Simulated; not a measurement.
# CoO3Ca2, r2SCAN +U: a self-consistent calculation at fixed positions

Program: an electronic-structure code (development build), plane waves with its own PAW datasets. The cell is disordered. It was generated, and needn't be a real material.

## Input

Lengths are in Å, energies in eV and positions fractional. Keys for the starting density, mixing and convergence are left out.

```yaml
crystal:
  lattice:
    - [4.827945, -0.63308, -0.678764]
    - [-0.835902, 6.177345, 0.083617]
    - [-0.065584, -0.217291, 4.537705]
  atoms:
    - { symbol: Co, position: [0.777476, 0.713156, 0.174168] }
    - { symbol: O, position: [0.52786, 0.316899, 0.477516] }
    - { symbol: O, position: [0.589615, 0.183237, 0.085992] }
    - { symbol: Ca, position: [0.145099, 0.387517, 0.993725] }
    - { symbol: Ca, position: [0.386111, 0.867487, 0.599965] }
    - { symbol: O, position: [0.880243, 0.161313, 0.442813] }
  symmetry: { detect: false, time_reversal: true }
kpoints:
  mp_grid: { grid: [4, 3, 4], shift: [0.0, 0.0, 0.0] }
magnetization:
  spin_polarized: true
scf:
  occupations: { method: gaussian, width: 0.0988 }
  lower_state_search: "off"
hamiltonian:
  pseudopotentials: { kind: paw }
  xc: r2scan
  hubbard:
    projectors: all-electron-ortho-atomic
    sites: [{ species: Co, l: d, u_eff: 6.16 }]
basis:
  ecutwfc: 500
```

## Result

- Free energy: -10472.1983 eV per cell, -1745.3664 eV per atom (its zero depends on the PAW datasets)
- Energy extrapolated to zero smearing: -10472.1967 eV per cell
- Valence electrons: 55
- k-points at the start of the run: 26
- Spin: collinear
- Total spin moment of the cell: about 5.0 μB

Electrons near each atom are the smooth valence density's integral over a sphere (radii in Å: Co 1.39, O 0.95, Ca 1.40). The spheres may overlap, only waves up to 11 Å⁻¹ are summed, and the values aren't ionic charges. The spin moments are the program's own, from other spheres that don't overlap.

| Atom | Electrons | Spin moment, μB |
|---|---|---|
| Co 1 | 15.96 | 2.02 |
| O 2 | 5.29 | 1.01 |
| O 3 | 5.34 | 0.93 |
| Ca 4 | 8.24 | -0.02 |
| Ca 5 | 8.23 | -0.03 |
| O 6 | 5.33 | 0.90 |

Eigenvalues of the Hubbard occupation matrices (spin up; spin down):

- Co 1 3d: 0.98 0.99 0.99 0.99 1.00; 0.01 0.01 0.96 0.98 0.98

Long-wave Fourier components of the smooth valence density, as its integral over the cell times exp(-iG·r), in electrons:

| h k l | d, Å | Re | Im |
|---|---|---|---|
| 0 1 0 | 6.002 | -1.29 | 0.68 |
| 1 0 0 | 4.685 | -4.45 | 11.6 |
| 0 0 1 | 4.483 | 2.48 | -14.0 |
| 1 -1 0 | 4.295 | 2.56 | -0.78 |
| 0 1 -1 | 3.725 | -13.6 | -0.74 |
| 1 0 -1 | 3.533 | -10.4 | 6.00 |
| 0 1 1 | 3.471 | -3.33 | 6.21 |
| 1 1 0 | 3.289 | -11.4 | 1.68 |
| 1 -1 -1 | 3.258 | 12.4 | 12.9 |
| 1 0 1 | 3.007 | 21.4 | -0.27 |
| 0 2 0 | 3.001 | -18.8 | 1.42 |
| 1 -1 1 | 2.965 | 1.15 | -10.7 |
| 1 -2 0 | 2.906 | -14.3 | -9.47 |
| 1 1 -1 | 2.869 | -21.2 | -2.30 |

A later search on this cell and these settings reached a state 1.8 meV per atom lower, so the state above isn't the ground state.
